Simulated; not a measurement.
# Pr2Se2Te4, PBE: a self-consistent calculation at fixed positions

Program: an electronic-structure code (development build), plane waves with its own PAW datasets. The cell matches entry 1535754 of the Crystallography Open Database, at 0.963 times its volume per atom.

## Input

Lengths are in Å, energies in eV and positions fractional. Keys for the starting density, mixing and convergence are left out.

```yaml
crystal:
  lattice:
    - [2.10413551, 12.35920421, 0.0]
    - [2.10413551, -12.35920421, 0.0]
    - [0.0, 0.0, -4.21814495]
  atoms:
    - { symbol: Pr, position: [0.17723, 0.82277, 0.75], spin: 2.0 }
    - { symbol: Pr, position: [0.82277, 0.17723, 0.25], spin: 2.0 }
    - { symbol: Se, position: [0.29641, 0.70359, 0.75] }
    - { symbol: Se, position: [0.70359, 0.29641, 0.25] }
    - { symbol: Te, position: [0.92758, 0.07242, 0.75] }
    - { symbol: Te, position: [0.07242, 0.92758, 0.25] }
    - { symbol: Te, position: [0.57262, 0.42738, 0.75] }
    - { symbol: Te, position: [0.42738, 0.57262, 0.25] }
kpoints:
  mp_grid: { grid: [4, 4, 4], shift: [0.5, 0.5, 0.0] }
magnetization:
  spin_polarized: true
scf:
  occupations: { method: fermi_dirac }
hamiltonian:
  pseudopotentials: { kind: paw }
  xc: pbe
basis:
  ecutwfc: 420
```

## Result

- Free energy: -52736.2606 eV per cell, -6592.0326 eV per atom (its zero depends on the PAW datasets)
- Energy extrapolated to zero smearing: -52736.0699 eV per cell
- Valence electrons: 122
- k-points at the start of the run: 32 (the crystal's symmetry wasn't imposed)
- Spin: collinear
- Total spin moment of the cell: about 4.0 μB

Electrons near each atom are the smooth valence density's integral over a sphere (radii in Å: Pr 1.40, Se 1.40, Te 1.40). The spheres may overlap, only waves up to 11 Å⁻¹ are summed, and the values aren't ionic charges. The spin moments are the program's own, from other spheres that don't overlap.

| Atom | Electrons | Spin moment, μB |
|---|---|---|
| Pr 1 | 10.41 | 2.02 |
| Pr 2 | 10.41 | 2.02 |
| Se 3 | 15.13 | -0.06 |
| Se 4 | 15.13 | -0.06 |
| Te 5 | 14.11 | -0.02 |
| Te 6 | 14.11 | -0.02 |
| Te 7 | 14.11 | -0.02 |
| Te 8 | 14.11 | -0.02 |

Long-wave Fourier components of the smooth valence density, as its integral over the cell times exp(-iG·r), in electrons:

| h k l | d, Å | Re | Im |
|---|---|---|---|
| 1 -1 0 | 12.359 | -3.23 | 0.00 |
| 2 -2 0 | 6.180 | -7.60 | 0.00 |
| 0 1 0 | 4.149 | -0.38 | 0.00 |
| 1 0 0 | 4.149 | -0.38 | 0.00 |
| 3 -3 0 | 4.120 | -23.5 | 0.00 |
| 1 -1 1 | 3.992 | -1.74 | 0.00 |
| 1 -1 -1 | 3.992 | 1.74 | 0.00 |
| 1 -2 0 | 3.748 | 4.80 | 0.00 |
| 2 -1 0 | 3.748 | 4.80 | 0.00 |
| 2 -2 1 | 3.484 | 8.89 | 0.00 |
| 2 -2 -1 | 3.484 | -8.89 | 0.00 |
| 2 -3 0 | 3.204 | -13.3 | 0.00 |
| 3 -2 0 | 3.204 | -13.3 | 0.00 |
| 4 -4 0 | 3.090 | -58.6 | 0.00 |

This state isn't known to be the ground state. An open f shell has many self-consistent states, and a run often ends in a higher one.
